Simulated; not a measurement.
# Th2Pd, a composed functional: a self-consistent calculation at fixed positions

Program: an electronic-structure code (development build), plane waves with its own PAW datasets. The cell is a known structure type with other elements put in, at an estimated volume. It was generated, and needn't be a real material.

## Input

Lengths are in Å, energies in eV and positions fractional. Keys for the starting density, mixing and convergence are left out.

```yaml
crystal:
  lattice:
    - [0.0, 3.57087041, 0.0]
    - [3.57087041, 0.0, 0.0]
    - [1.7854347, 1.7854347, -6.41345264]
  atoms:
    - { symbol: Th, position: [0.34, 0.34, 0.32] }
    - { symbol: Th, position: [0.66, 0.66, 0.68] }
    - { symbol: Pd, position: [0.0, 0.0, 0.0] }
kpoints:
  mp_grid: { grid: [5, 5, 3], shift: [0.0, 0.0, 0.5] }
magnetization:
  spin_polarized: false
scf:
  occupations: { method: gaussian, width: 0.0199 }
  lower_state_search: "off"
hamiltonian:
  pseudopotentials: { kind: paw }
  xc:
    exchange: { pbe: { weight: 1.0, kappa: 0.541, mu: 0.1349 } }
    correlation: pbe
basis:
  ecutwfc: 420
```

## Result

- Free energy: -33015.8138 eV per cell, -11005.2713 eV per atom (its zero depends on the PAW datasets)
- Energy extrapolated to zero smearing: -33015.8136 eV per cell
- Valence electrons: 42
- k-points at the start of the run: 24
- Spin: not polarised

Electrons near each atom are the smooth valence density's integral over a sphere (radii in Å: Th 1.40, Pd 1.40). The spheres may overlap, only waves up to 11 Å⁻¹ are summed, and the values aren't ionic charges.

| Atom | Electrons |
|---|---|
| Th 1 | 8.59 |
| Th 2 | 8.59 |
| Pd 3 | 17.18 |

Long-wave Fourier components of the smooth valence density, as the integral over the cell of the density times exp(-iG·r), in electrons:

| h k l | d, Å | Re | Im |
|---|---|---|---|
| 0 0 1 | 6.413 | 8.43 | 0.00 |
| 0 1 0 | 3.440 | 7.69 | 0.00 |
| 0 1 1 | 3.440 | 7.69 | 0.00 |
| 1 0 0 | 3.440 | 7.69 | 0.00 |
| 1 0 1 | 3.440 | 7.69 | 0.00 |
| 0 0 2 | 3.207 | 6.93 | 0.00 |
| 0 1 2 | 2.741 | 16.8 | 0.00 |
| 0 1 -1 | 2.741 | 16.8 | 0.00 |
| 1 0 2 | 2.741 | 16.8 | 0.00 |
| 1 0 -1 | 2.741 | 16.8 | 0.00 |
| 1 1 1 | 2.525 | 14.8 | 0.00 |
| 1 -1 0 | 2.525 | 14.8 | 0.00 |
| 1 1 0 | 2.349 | 7.49 | 0.00 |
| 1 1 2 | 2.349 | 7.48 | 0.00 |

This state isn't known to be the ground state.
